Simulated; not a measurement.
# Sc2SiSm2, PBE +U: a self-consistent calculation at fixed positions

Program: an electronic-structure code (development build), plane waves with its own PAW datasets. The cell is a crystal's, with a point defect. It was generated, and needn't be a real material.

## Input

Lengths are in Å, energies in eV and positions fractional. Keys for the starting density, mixing and convergence are left out.

```yaml
crystal:
  lattice:
    - [0.006183, 4.302929, -0.001926]
    - [4.3198, 0.006183, 0.004961]
    - [2.153921, 2.158078, -7.875118]
  atoms:
    - { symbol: Sc, position: [0.572927, 0.020074, 0.991486] }
    - { symbol: Sc, position: [0.024674, 0.531064, 0.945545] }
    - { symbol: Si, position: [0.801067, 0.89861, 0.237622] }
    - { symbol: Sm, position: [0.333302, 0.317189, 0.322765], spin: 5.0 }
    - { symbol: Sm, position: [0.730712, 0.636651, 0.623972], spin: 5.0 }
kpoints:
  mp_grid: { grid: [4, 4, 3], shift: [0.5, 0.5, 0.5] }
magnetization:
  spin_polarized: true
scf:
  occupations: { method: fermi_dirac, width: 0.0971 }
hamiltonian:
  pseudopotentials: { kind: paw }
  xc: pbe
  hubbard:
    projectors: all-electron-ortho-atomic
    sites: [{ species: Sm, l: f, u_eff: 3.43 }]
basis:
  ecutwfc: 420
```

## Result

- Free energy: -21395.3307 eV per cell, -4279.0661 eV per atom (its zero depends on the PAW datasets)
- Energy extrapolated to zero smearing: -21395.2280 eV per cell
- Valence electrons: 58
- k-points at the start of the run: 24
- Spin: collinear
- Total spin moment of the cell: about 13.3 μB

Electrons near each atom are the smooth valence density's integral over a sphere (radii in Å: Sc 1.40, Si 1.40, Sm 1.40). The spheres may overlap, only waves up to 11 Å⁻¹ are summed, and the values aren't ionic charges. The spin moments are the program's own, from other spheres that don't overlap.

| Atom | Electrons | Spin moment, μB |
|---|---|---|
| Sc 1 | 9.64 | 0.13 |
| Sc 2 | 9.49 | 0.26 |
| Si 3 | 3.35 | -0.03 |
| Sm 4 | 13.84 | 5.73 |
| Sm 5 | 13.81 | 5.97 |

Long-wave Fourier components of the smooth valence density, as its integral over the cell times exp(-iG·r), in electrons:

| h k l | d, Å | Re | Im |
|---|---|---|---|
| 0 0 1 | 7.877 | 3.11 | -2.36 |
| 0 1 0 | 4.168 | -10.1 | 0.06 |
| 0 1 1 | 4.163 | -6.44 | -5.97 |
| 1 0 1 | 4.152 | -10.5 | 4.67 |
| 1 0 0 | 4.150 | -5.67 | 5.85 |
| 0 0 2 | 3.938 | 4.96 | 3.13 |
| 0 1 -1 | 3.340 | 19.2 | 3.03 |
| 0 1 2 | 3.332 | 16.2 | 4.30 |
| 1 0 2 | 3.330 | 18.3 | 7.03 |
| 1 0 -1 | 3.327 | 15.7 | -5.96 |
| 1 1 1 | 3.053 | 7.17 | 5.71 |
| 1 -1 0 | 3.044 | 5.02 | -3.35 |
| 1 1 0 | 2.848 | -21.5 | 6.68 |
| 1 1 2 | 2.846 | -19.1 | -2.33 |

This state isn't known to be the ground state. An open f shell has many self-consistent states, and a run often ends in a higher one.
